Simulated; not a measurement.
# Ru2Si2Gd2, PBE: a self-consistent calculation at fixed positions

Program: an electronic-structure code (development build), plane waves with its own PAW datasets. The cell is strained, with displaced atoms. It was generated, and needn't be a real material.

## Input

Lengths are in Å, energies in eV and positions fractional. Keys for the starting density, mixing and convergence are left out.

```yaml
crystal:
  lattice:
    - [4.267734, -0.061755, 0.007797]
    - [-0.061755, 4.183947, 0.098276]
    - [0.012306, 0.155103, 6.421507]
  atoms:
    - { symbol: Ru, position: [0.786816, 0.262558, 0.979386] }
    - { symbol: Ru, position: [0.223713, 0.746039, 0.021273] }
    - { symbol: Si, position: [0.274785, 0.304893, 0.160606] }
    - { symbol: Si, position: [0.717189, 0.704884, 0.826211] }
    - { symbol: Gd, position: [0.299513, 0.249208, 0.678064] }
    - { symbol: Gd, position: [0.777083, 0.750936, 0.32747] }
kpoints:
  mp_grid: { grid: [4, 4, 3], shift: [0.5, 0.0, 0.0] }
magnetization:
  spin_polarized: false
scf:
  occupations: { method: fermi_dirac }
  lower_state_search: "off"
hamiltonian:
  pseudopotentials: { kind: paw }
  xc: pbe
basis:
  ecutwfc: 420
```

## Result

- Free energy: -31681.7905 eV per cell, -5280.2984 eV per atom (its zero depends on the PAW datasets)
- Energy extrapolated to zero smearing: -31680.9689 eV per cell
- Valence electrons: 76
- k-points at the start of the run: 24
- Spin: not polarised

Electrons near each atom are the smooth valence density's integral over a sphere (radii in Å: Ru 1.40, Si 1.40, Gd 1.40). The spheres may overlap, only waves up to 11 Å⁻¹ are summed, and the values aren't ionic charges.

| Atom | Electrons |
|---|---|
| Ru 1 | 15.67 |
| Ru 2 | 15.71 |
| Si 3 | 4.31 |
| Si 4 | 4.13 |
| Gd 5 | 15.97 |
| Gd 6 | 15.94 |

Long-wave Fourier components of the smooth valence density, as its integral over the cell times exp(-iG·r), in electrons:

| h k l | d, Å | Re | Im |
|---|---|---|---|
| 0 0 1 | 6.416 | 17.2 | 0.33 |
| 1 0 0 | 4.266 | 2.21 | 0.28 |
| 0 1 0 | 4.179 | -2.54 | 0.08 |
| 0 1 1 | 3.581 | 20.0 | -0.48 |
| 1 0 1 | 3.561 | 19.8 | -5.97 |
| 1 0 -1 | 3.545 | -10.2 | 4.32 |
| 0 1 -1 | 3.428 | -23.0 | -0.41 |
| 0 0 2 | 3.208 | 5.10 | 0.24 |
| 1 -1 0 | 3.030 | 3.42 | -4.76 |
| 1 1 0 | 2.942 | -3.47 | 3.82 |
| 1 -1 -1 | 2.774 | -26.7 | 2.29 |
| 1 1 1 | 2.713 | 24.7 | -2.97 |
| 1 -1 1 | 2.708 | -23.7 | 2.09 |
| 1 1 -1 | 2.638 | 23.8 | -2.94 |

This state isn't known to be the ground state.
